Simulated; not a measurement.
# Cs3GaF6, r2SCAN: a self-consistent calculation at fixed positions

Program: an electronic-structure code (development build), plane waves with its own PAW datasets. The cell is strained, with displaced atoms. It was generated, and needn't be a real material.

## Input

Lengths are in Å, energies in eV and positions fractional. Keys for the starting density, mixing and convergence are left out.

```yaml
crystal:
  lattice:
    - [-0.158587, 4.774338, 4.880907]
    - [4.727178, -0.02687, 4.74919]
    - [4.714975, 4.630417, -0.014666]
  atoms:
    - { symbol: Cs, position: [0.721616, 0.786601, 0.759484] }
    - { symbol: Cs, position: [0.253737, 0.236774, 0.262343] }
    - { symbol: Cs, position: [0.993385, 0.040349, 0.983256] }
    - { symbol: Ga, position: [0.496554, 0.51591, 0.483827] }
    - { symbol: F, position: [0.303118, 0.751765, 0.687336] }
    - { symbol: F, position: [0.709555, 0.310984, 0.669282] }
    - { symbol: F, position: [0.698617, 0.319756, 0.264546] }
    - { symbol: F, position: [0.280208, 0.703376, 0.302698] }
    - { symbol: F, position: [0.712991, 0.678195, 0.28381] }
    - { symbol: F, position: [0.297681, 0.328602, 0.66623] }
kpoints:
  mp_grid: { grid: [3, 4, 4], shift: [0.0, 0.5, 0.5] }
magnetization:
  spin_polarized: false
scf:
  occupations: { method: fermi_dirac }
  lower_state_search: "off"
hamiltonian:
  pseudopotentials: { kind: paw }
  xc: r2scan
basis:
  ecutwfc: 500
```

## Result

- Free energy: -25719.0058 eV per cell, -2571.9006 eV per atom (its zero depends on the PAW datasets)
- Energy extrapolated to zero smearing: -25719.0058 eV per cell
- Valence electrons: 82
- k-points at the start of the run: 24
- Spin: not polarised

Electrons near each atom are the smooth valence density's integral over a sphere (radii in Å: Cs 1.40, Ga 1.40, F 0.96). The spheres may overlap, only waves up to 11 Å⁻¹ are summed, and the values aren't ionic charges.

| Atom | Electrons |
|---|---|
| Cs 1 | 6.66 |
| Cs 2 | 6.67 |
| Cs 3 | 6.72 |
| Ga 4 | 13.08 |
| F 5 | 6.71 |
| F 6 | 6.75 |
| F 7 | 6.74 |
| F 8 | 6.75 |
| F 9 | 6.75 |
| F 10 | 6.75 |

Long-wave Fourier components of the smooth valence density, as its integral over the cell times exp(-iG·r), in electrons:

| h k l | d, Å | Re | Im |
|---|---|---|---|
| 1 0 0 | 5.685 | -16.9 | -0.03 |
| 0 1 0 | 5.482 | -16.4 | 0.39 |
| 0 0 1 | 5.460 | -18.3 | -2.19 |
| 1 1 1 | 5.440 | -15.9 | -1.53 |
| 1 1 0 | 4.820 | 21.0 | -4.69 |
| 0 1 1 | 4.796 | 19.4 | 3.94 |
| 1 0 1 | 4.713 | 20.5 | 4.25 |
| 1 0 -1 | 3.451 | 13.2 | 2.83 |
| 1 -1 0 | 3.422 | 11.9 | 0.22 |
| 2 1 1 | 3.410 | 12.6 | -2.45 |
| 1 2 1 | 3.350 | 13.2 | 0.04 |
| 0 1 -1 | 3.330 | 14.5 | -4.99 |
| 1 1 2 | 3.304 | 11.7 | 0.99 |
| 2 1 0 | 2.953 | -2.18 | 0.28 |

This state isn't known to be the ground state.
